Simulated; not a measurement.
# BiRbSe2, a composed functional: a self-consistent calculation at fixed positions

Program: an electronic-structure code (development build), plane waves with its own PAW datasets. The cell is a crystal's, with a point defect. It was generated, and needn't be a real material.

## Input

Lengths are in Å, energies in eV and positions fractional. Keys for the starting density, mixing and convergence are left out.

```yaml
crystal:
  lattice:
    - [4.060199, -0.023457, -0.083716]
    - [-2.050414, 3.972748, 0.011372]
    - [-2.187567, 1.268699, 7.481013]
  atoms:
    - { symbol: Bi, position: [0.514558, 0.559531, 0.496851] }
    - { symbol: Rb, position: [0.964281, 0.909723, 0.004647] }
    - { symbol: Se, position: [0.285539, 0.841531, 0.679784] }
    - { symbol: Se, position: [0.85375, 0.304513, 0.291765] }
kpoints:
  mp_grid: { grid: [5, 5, 3], shift: [0.5, 0.0, 0.0] }
magnetization:
  spin_polarized: false
scf:
  occupations: { method: gaussian, width: 0.0262 }
  lower_state_search: "off"
hamiltonian:
  pseudopotentials: { kind: paw }
  xc: { exchange: pbe, correlation: pbe }
basis:
  ecutwfc: 420
```

## Result

- Free energy: -26604.1509 eV per cell, -6651.0377 eV per atom (its zero depends on the PAW datasets)
- Energy extrapolated to zero smearing: -26604.1509 eV per cell
- Valence electrons: 56
- k-points at the start of the run: 38
- Spin: not polarised

Electrons near each atom are the smooth valence density's integral over a sphere (radii in Å: Bi 1.40, Rb 1.40, Se 1.40). The spheres may overlap, only waves up to 11 Å⁻¹ are summed, and the values aren't ionic charges.

| Atom | Electrons |
|---|---|
| Bi 1 | 12.76 |
| Rb 2 | 7.51 |
| Se 3 | 15.08 |
| Se 4 | 15.10 |

Long-wave Fourier components of the smooth valence density, as the integral over the cell of the density times exp(-iG·r), in electrons:

| h k l | d, Å | Re | Im |
|---|---|---|---|
| 0 0 1 | 7.444 | -15.8 | -1.43 |
| 0 1 0 | 3.911 | -1.91 | 5.27 |
| 0 0 2 | 3.722 | -3.85 | -3.27 |
| 0 1 1 | 3.713 | -9.02 | 8.10 |
| 1 -1 -1 | 3.598 | -3.55 | -3.96 |
| 1 0 0 | 3.525 | 0.48 | -0.15 |
| 1 0 -1 | 3.466 | -6.69 | 12.1 |
| 1 -1 0 | 3.421 | -9.25 | 0.36 |
| 0 1 -1 | 3.256 | 29.3 | -11.4 |
| 1 -1 -2 | 3.083 | 32.5 | -2.56 |
| 1 0 1 | 2.964 | 29.0 | -6.08 |
| 0 1 2 | 2.939 | 7.74 | 1.22 |
| 1 0 -2 | 2.862 | 4.44 | -3.66 |
| 1 -1 1 | 2.777 | 9.50 | -2.07 |

This state isn't known to be the ground state.
